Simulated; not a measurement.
# Li2Br5, a composed functional: a self-consistent calculation at fixed positions

Program: an electronic-structure code (development build), plane waves with its own PAW datasets. The cell is a crystal's, with a point defect. It was generated, and needn't be a real material.

## Input

Lengths are in Å, energies in eV and positions fractional. Keys for the starting density, mixing and convergence are left out.

```yaml
crystal:
  lattice:
    - [7.550946, -0.008689, -0.002617]
    - [-0.008689, 7.531103, -0.003034]
    - [-0.001941, -0.002251, 5.588163]
  atoms:
    - { symbol: Li, position: [0.271767, 0.258783, 0.92872] }
    - { symbol: Li, position: [0.759716, 0.737642, 0.066273] }
    - { symbol: Br, position: [0.505189, 0.981491, 0.976577] }
    - { symbol: Br, position: [0.510302, 0.49099, 0.999411] }
    - { symbol: Br, position: [0.002649, 0.507297, 0.998394] }
    - { symbol: Br, position: [0.249492, 0.250718, 0.489608] }
    - { symbol: Br, position: [0.748802, 0.770357, 0.51015] }
kpoints:
  mp_grid: { grid: [1, 1, 2], shift: [0, 0, 0] }
magnetization:
  spin_polarized: false
scf:
  occupations: { method: fermi_dirac }
hamiltonian:
  pseudopotentials: { kind: paw }
  xc:
    exchange: pbe
    correlation: pbe
    exx: { coeff: 0.263, omega: 0.258 }
basis:
  ecutwfc: 420
```

## Result

The hybrid ran on the mesh above. Its free energy and density were then corrected to a 3×3×3 mesh, by adding the change that a PBE run showed between the two meshes.

- Free energy: -14336.8979 eV per cell, -2048.1283 eV per atom (its zero depends on the PAW datasets)
- Valence electrons: 41
- k-points at the start of the run: 2
- Spin: not polarised

Electrons near each atom are the smooth valence density's integral over a sphere (radii in Å: Li 1.40, Br 1.40). The spheres may overlap, only waves up to 11 Å⁻¹ are summed, and the values aren't ionic charges.

| Atom | Electrons |
|---|---|
| Li 1 | 2.57 |
| Li 2 | 2.58 |
| Br 3 | 5.85 |
| Br 4 | 5.85 |
| Br 5 | 5.88 |
| Br 6 | 5.89 |
| Br 7 | 5.88 |

Long-wave Fourier components of the smooth valence density, as its integral over the cell times exp(-iG·r), in electrons:

| h k l | d, Å | Re | Im |
|---|---|---|---|
| 1 0 0 | 7.551 | -6.32 | 0.51 |
| 0 1 0 | 7.531 | -5.76 | 0.58 |
| 0 0 1 | 5.588 | 9.38 | 0.93 |
| 1 -1 0 | 5.338 | 9.81 | 0.24 |
| 1 1 0 | 5.326 | -20.3 | 0.90 |
| 1 0 -1 | 4.493 | -5.99 | 1.28 |
| 1 0 1 | 4.490 | -3.55 | -0.39 |
| 0 1 -1 | 4.489 | -6.79 | -0.09 |
| 0 1 1 | 4.486 | -4.46 | 1.25 |
| 1 -1 1 | 3.860 | -8.72 | -1.55 |
| 1 -1 -1 | 3.860 | -8.45 | -0.45 |
| 1 1 -1 | 3.857 | 0.54 | 0.37 |
| 1 1 1 | 3.853 | 0.14 | -0.92 |
| 2 0 0 | 3.776 | -0.07 | -0.17 |

This state isn't known to be the ground state.
